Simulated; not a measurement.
# Ge2Zn2Na4, PBE: a self-consistent calculation at fixed positions

Program: an electronic-structure code (development build), plane waves with its own PAW datasets. The cell is strained, with displaced atoms. It was generated, and needn't be a real material.

## Input

Lengths are in Å, energies in eV and positions fractional. Keys for the starting density, mixing and convergence are left out.

```yaml
crystal:
  lattice:
    - [4.591492, 3.655642, -0.168166]
    - [4.620518, -3.691602, 0.187378]
    - [-0.011495, 0.26356, -5.702795]
  atoms:
    - { symbol: Ge, position: [0.708042, 0.24094, 0.780584] }
    - { symbol: Ge, position: [0.227102, 0.732481, 0.217505] }
    - { symbol: Zn, position: [0.461326, 0.485508, 0.021344] }
    - { symbol: Zn, position: [0.51354, 0.477976, 0.475314] }
    - { symbol: Na, position: [0.3128, 0.041968, 0.736406] }
    - { symbol: Na, position: [0.669713, 0.919547, 0.22109] }
    - { symbol: Na, position: [0.014378, 0.319632, 0.236585] }
    - { symbol: Na, position: [0.980472, 0.696889, 0.710692] }
kpoints:
  mp_grid: { grid: [3, 3, 3], shift: [0.0, 0.0, 0.5] }
magnetization:
  spin_polarized: false
scf:
  occupations: { method: methfessel_paxton, width: 0.1496 }
  lower_state_search: "off"
hamiltonian:
  pseudopotentials: { kind: paw }
  xc: pbe
basis:
  ecutwfc: 420
```

## Result

- Free energy: -21173.2045 eV per cell, -2646.6506 eV per atom (its zero depends on the PAW datasets)
- Energy extrapolated to zero smearing: -21173.2052 eV per cell
- Valence electrons: 88
- k-points at the start of the run: 14
- Spin: not polarised

Electrons near each atom are the smooth valence density's integral over a sphere (radii in Å: Ge 1.40, Zn 1.40, Na 1.40). The spheres may overlap, only waves up to 11 Å⁻¹ are summed, and the values aren't ionic charges.

| Atom | Electrons |
|---|---|
| Ge 1 | 13.05 |
| Ge 2 | 13.23 |
| Zn 3 | 11.93 |
| Zn 4 | 11.19 |
| Na 5 | 8.23 |
| Na 6 | 8.24 |
| Na 7 | 8.25 |
| Na 8 | 8.22 |

Long-wave Fourier components of the smooth valence density, as its integral over the cell times exp(-iG·r), in electrons:

| h k l | d, Å | Re | Im |
|---|---|---|---|
| 0 1 0 | 5.754 | -13.2 | -0.39 |
| 1 0 0 | 5.711 | -13.5 | -2.09 |
| 0 0 1 | 5.683 | 4.42 | -3.14 |
| 1 1 0 | 4.606 | 23.9 | 8.84 |
| 0 1 -1 | 4.207 | -13.5 | -7.15 |
| 1 0 1 | 4.181 | -12.2 | -3.19 |
| 0 1 1 | 3.897 | 14.2 | 5.17 |
| 1 0 -1 | 3.892 | 8.45 | -0.57 |
| 1 -1 0 | 3.661 | -8.03 | -3.42 |
| 1 1 -1 | 3.585 | 6.46 | 3.39 |
| 1 1 1 | 3.572 | 0.09 | 2.09 |
| 1 -1 1 | 3.219 | 24.4 | 4.55 |
| 1 -1 -1 | 2.954 | -30.4 | 8.67 |
| 0 2 0 | 2.877 | -2.69 | 3.82 |

This state isn't known to be the ground state.
